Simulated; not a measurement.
# O6IrBa2Ho, r2SCAN: a self-consistent calculation at fixed positions

Program: an electronic-structure code (development build), plane waves with its own PAW datasets. The cell is a known structure type with other elements put in, at an estimated volume. It was generated, and needn't be a real material.

## Input

Lengths are in Å, energies in eV and positions fractional. Keys for the starting density, mixing and convergence are left out.

```yaml
crystal:
  lattice:
    - [0.0, 4.195308, 4.195308]
    - [4.195308, 0.0, 4.195308]
    - [4.195308, 4.195308, 0.0]
  atoms:
    - { symbol: O, position: [0.7656, 0.2344, 0.2344] }
    - { symbol: O, position: [0.2344, 0.7656, 0.2344] }
    - { symbol: O, position: [0.2344, 0.7656, 0.7656] }
    - { symbol: O, position: [0.7656, 0.2344, 0.7656] }
    - { symbol: O, position: [0.2344, 0.2344, 0.7656] }
    - { symbol: O, position: [0.7656, 0.7656, 0.2344] }
    - { symbol: Ir, position: [0.0, 0.0, 0.0] }
    - { symbol: Ba, position: [0.25, 0.25, 0.25] }
    - { symbol: Ba, position: [0.75, 0.75, 0.75] }
    - { symbol: Ho, position: [0.5, 0.5, 0.5] }
kpoints:
  mp_grid: { grid: [4, 4, 4], shift: [0.0, 0.0, 0.0] }
magnetization:
  spin_polarized: false
scf:
  occupations: { method: fermi_dirac }
  lower_state_search: standard
hamiltonian:
  pseudopotentials: { kind: paw }
  xc: r2scan
basis:
  ecutwfc: 500
```

## Result

- Free energy: -38626.9181 eV per cell, -3862.6918 eV per atom (its zero depends on the PAW datasets)
- Energy extrapolated to zero smearing: -38626.7084 eV per cell
- Valence electrons: 94
- k-points at the start of the run: 36 (the crystal's symmetry wasn't imposed)
- Spin: not polarised

Electrons near each atom are the smooth valence density's integral over a sphere (radii in Å: O 0.95, Ir 1.40, Ba 1.40, Ho 1.40). The spheres may overlap, only waves up to 11 Å⁻¹ are summed, and the values aren't ionic charges.

| Atom | Electrons |
|---|---|
| O 1 | 5.72 |
| O 2 | 5.72 |
| O 3 | 5.72 |
| O 4 | 5.72 |
| O 5 | 5.72 |
| O 6 | 5.72 |
| Ir 7 | 16.63 |
| Ba 8 | 7.34 |
| Ba 9 | 7.34 |
| Ho 10 | 19.12 |

Long-wave Fourier components of the smooth valence density, as its integral over the cell times exp(-iG·r), in electrons:

| h k l | d, Å | Re | Im |
|---|---|---|---|
| 0 0 1 | 4.844 | -0.60 | 0.00 |
| 0 1 0 | 4.844 | -0.60 | 0.00 |
| 1 0 0 | 4.844 | -0.60 | 0.00 |
| 1 1 1 | 4.844 | -0.60 | 0.00 |
| 0 1 1 | 4.195 | 28.4 | 0.00 |
| 1 0 1 | 4.195 | 28.4 | 0.00 |
| 1 1 0 | 4.195 | 28.4 | 0.00 |
| 0 1 -1 | 2.966 | 21.0 | 0.00 |
| 1 0 -1 | 2.966 | 21.0 | 0.00 |
| 1 1 2 | 2.966 | 21.0 | 0.00 |
| 1 2 1 | 2.966 | 21.0 | 0.00 |
| 1 -1 0 | 2.966 | 21.0 | 0.00 |
| 2 1 1 | 2.966 | 21.0 | 0.00 |
| 0 1 2 | 2.530 | -4.51 | 0.00 |

This state isn't known to be the ground state.
